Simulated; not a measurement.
# AlY, PBE: a self-consistent calculation at fixed positions

Program: an electronic-structure code (development build), plane waves with its own PAW datasets. The cell is a known structure type with other elements put in, then strained and with its atoms displaced. It was generated, and needn't be a real material.

## Input

Lengths are in Å, energies in eV and positions fractional. Keys for the starting density, mixing and convergence are left out.

```yaml
crystal:
  lattice:
    - [3.66941, 0.010706, 0.005373]
    - [0.010706, 3.676907, -0.002619]
    - [0.005373, -0.002619, 3.657004]
  atoms:
    - { symbol: Al, position: [0.024247, 0.964701, 0.986029] }
    - { symbol: "Y", position: [0.527023, 0.504591, 0.466411] }
kpoints:
  mp_grid: { grid: [5, 5, 5], shift: [0.5, 0.5, 0.5] }
magnetization:
  spin_polarized: false
scf:
  occupations: { method: fermi_dirac, width: 0.1324 }
  lower_state_search: "off"
hamiltonian:
  pseudopotentials: { kind: paw }
  xc: pbe
basis:
  ecutwfc: 420
```

## Result

- Free energy: -4386.9893 eV per cell, -2193.4947 eV per atom (its zero depends on the PAW datasets)
- Energy extrapolated to zero smearing: -4386.9596 eV per cell
- Valence electrons: 14
- k-points at the start of the run: 63
- Spin: not polarised

Electrons near each atom are the smooth valence density's integral over a sphere (radii in Å: Al 1.40, Y 1.40). The spheres may overlap, only waves up to 11 Å⁻¹ are summed, and the values aren't ionic charges.

| Atom | Electrons |
|---|---|
| Al 1 | 1.94 |
| Y 2 | 8.88 |

Long-wave Fourier components of the smooth valence density, as its integral over the cell times exp(-iG·r), in electrons:

| h k l | d, Å | Re | Im |
|---|---|---|---|
| 0 1 0 | 3.677 | -5.45 | 0.44 |
| 1 0 0 | 3.669 | -5.34 | 0.94 |
| 0 0 1 | 3.657 | -5.27 | -1.27 |
| 1 1 0 | 2.605 | 4.43 | -0.83 |
| 0 1 -1 | 2.595 | 4.36 | -0.98 |
| 1 0 1 | 2.594 | 4.48 | 0.16 |
| 0 1 1 | 2.591 | 4.40 | 0.84 |
| 1 -1 0 | 2.590 | 4.41 | -0.68 |
| 1 0 -1 | 2.586 | 4.15 | -1.63 |
| 1 1 1 | 2.123 | -3.37 | -0.06 |
| 1 1 -1 | 2.121 | -3.11 | 1.29 |
| 1 -1 1 | 2.116 | -3.36 | -0.19 |
| 1 -1 -1 | 2.110 | -3.14 | 1.17 |
| 0 2 0 | 1.838 | 2.32 | -0.18 |

This state isn't known to be the ground state.
